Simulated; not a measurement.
# TeH2La2, r2SCAN: a self-consistent calculation at fixed positions

Program: an electronic-structure code (development build), plane waves with its own PAW datasets. The cell is a known structure type with other elements put in, then strained and with its atoms displaced. It was generated, and needn't be a real material.

## Input

Lengths are in Å, energies in eV and positions fractional. Keys for the starting density, mixing and convergence are left out.

```yaml
crystal:
  lattice:
    - [0.0232, 4.033313, -0.081787]
    - [4.031512, 0.0232, -0.111232]
    - [2.203174, 2.157533, -6.852212]
  atoms:
    - { symbol: Te, position: [0.006678, 0.95978, 0.014657] }
    - { symbol: H, position: [0.243386, 0.724201, 0.503738] }
    - { symbol: H, position: [0.738703, 0.182726, 0.532666] }
    - { symbol: La, position: [0.339732, 0.314767, 0.318007] }
    - { symbol: La, position: [0.651063, 0.638467, 0.687358] }
kpoints:
  mp_grid: { grid: [5, 5, 3], shift: [0.5, 0.0, 0.0] }
magnetization:
  spin_polarized: false
scf:
  occupations: { method: fermi_dirac }
  lower_state_search: "off"
hamiltonian:
  pseudopotentials: { kind: paw }
  xc: r2scan
basis:
  ecutwfc: 500
```

## Result

- Free energy: -19560.9869 eV per cell, -3912.1974 eV per atom (its zero depends on the PAW datasets)
- Energy extrapolated to zero smearing: -19560.9390 eV per cell
- Valence electrons: 40
- k-points at the start of the run: 38
- Spin: not polarised

Electrons near each atom are the smooth valence density's integral over a sphere (radii in Å: Te 1.40, H 0.66, La 1.40). The spheres may overlap, only waves up to 11 Å⁻¹ are summed, and the values aren't ionic charges.

| Atom | Electrons |
|---|---|
| Te 1 | 14.17 |
| H 2 | 0.70 |
| H 3 | 0.71 |
| La 4 | 8.19 |
| La 5 | 8.21 |

Long-wave Fourier components of the smooth valence density, as its integral over the cell times exp(-iG·r), in electrons:

| h k l | d, Å | Re | Im |
|---|---|---|---|
| 0 0 1 | 6.744 | 5.31 | -0.97 |
| 0 1 1 | 3.916 | 4.78 | 1.00 |
| 1 0 1 | 3.904 | 5.10 | -1.61 |
| 1 0 0 | 3.821 | 5.11 | -0.68 |
| 0 1 0 | 3.804 | 5.46 | 2.03 |
| 0 0 2 | 3.372 | 5.37 | -2.11 |
| 0 1 2 | 3.083 | 17.6 | 1.57 |
| 1 0 2 | 3.061 | 17.6 | -2.24 |
| 1 0 -1 | 2.945 | 16.8 | 0.84 |
| 0 1 -1 | 2.923 | 15.6 | 4.19 |
| 1 1 1 | 2.863 | 14.8 | 1.90 |
| 1 -1 0 | 2.835 | 14.3 | -3.10 |
| 1 1 2 | 2.700 | 7.32 | 0.05 |
| 1 -1 -1 | 2.623 | 7.16 | -1.61 |

This state isn't known to be the ground state.
